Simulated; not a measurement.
# Ce4ZnAs2, r2SCAN: a self-consistent calculation at fixed positions

Program: an electronic-structure code (development build), plane waves with its own PAW datasets. The cell is a known structure type with other elements put in, at an estimated volume. It was generated, and needn't be a real material.

## Input

Lengths are in Å, energies in eV and positions fractional. Keys for the starting density, mixing and convergence are left out.

```yaml
crystal:
  lattice:
    - [5.473536, 0.0, 0.0]
    - [2.736387, 4.74088, 0.0]
    - [2.736644, 1.580293, 8.520454]
  atoms:
    - { symbol: Ce, position: [0.7912, 0.7912, 0.6264] }
    - { symbol: Ce, position: [0.2088, 0.2088, 0.3736] }
    - { symbol: Ce, position: [0.61521, 0.61521, 0.15437] }
    - { symbol: Ce, position: [0.38479, 0.38479, 0.84563] }
    - { symbol: Zn, position: [0.0, 0.0, 0.0] }
    - { symbol: As, position: [0.91465, 0.91465, 0.25605] }
    - { symbol: As, position: [0.08535, 0.08535, 0.74395] }
kpoints:
  mp_grid: { grid: [4, 4, 2], shift: [0.5, 0.5, 0.5] }
magnetization:
  spin_polarized: false
scf:
  occupations: { method: fermi_dirac, width: 0.0224 }
  lower_state_search: standard
hamiltonian:
  pseudopotentials: { kind: paw }
  xc: r2scan
basis:
  ecutwfc: 500
```

## Result

- Free energy: -39414.6755 eV per cell, -5630.6679 eV per atom (its zero depends on the PAW datasets)
- Energy extrapolated to zero smearing: -39414.6344 eV per cell
- Valence electrons: 90
- k-points at the start of the run: 16
- Spin: not polarised

Electrons near each atom are the smooth valence density's integral over a sphere (radii in Å: Ce 1.40, Zn 1.40, As 1.40). The spheres may overlap, only waves up to 11 Å⁻¹ are summed, and the values aren't ionic charges.

| Atom | Electrons |
|---|---|
| Ce 1 | 9.27 |
| Ce 2 | 9.27 |
| Ce 3 | 9.23 |
| Ce 4 | 9.23 |
| Zn 5 | 11.71 |
| As 6 | 14.25 |
| As 7 | 14.25 |

Long-wave Fourier components of the smooth valence density, as its integral over the cell times exp(-iG·r), in electrons:

| h k l | d, Å | Re | Im |
|---|---|---|---|
| 0 0 1 | 8.521 | 7.48 | 0.00 |
| 0 1 0 | 4.661 | 24.1 | 0.00 |
| 1 0 0 | 4.661 | 24.1 | 0.00 |
| 1 1 1 | 4.661 | 24.1 | 0.00 |
| 0 1 1 | 4.445 | 10.8 | 0.00 |
| 1 0 1 | 4.445 | 10.8 | 0.00 |
| 1 1 0 | 4.444 | 10.8 | 0.00 |
| 0 0 2 | 4.260 | -19.6 | 0.00 |
| 0 1 -1 | 3.808 | -8.81 | 0.00 |
| 1 0 -1 | 3.807 | -8.81 | 0.00 |
| 1 1 2 | 3.807 | -8.81 | 0.00 |
| 0 1 2 | 3.476 | 9.92 | 0.00 |
| 1 0 2 | 3.476 | 9.92 | 0.00 |
| 1 1 -1 | 3.476 | 9.88 | 0.00 |

This state isn't known to be the ground state.
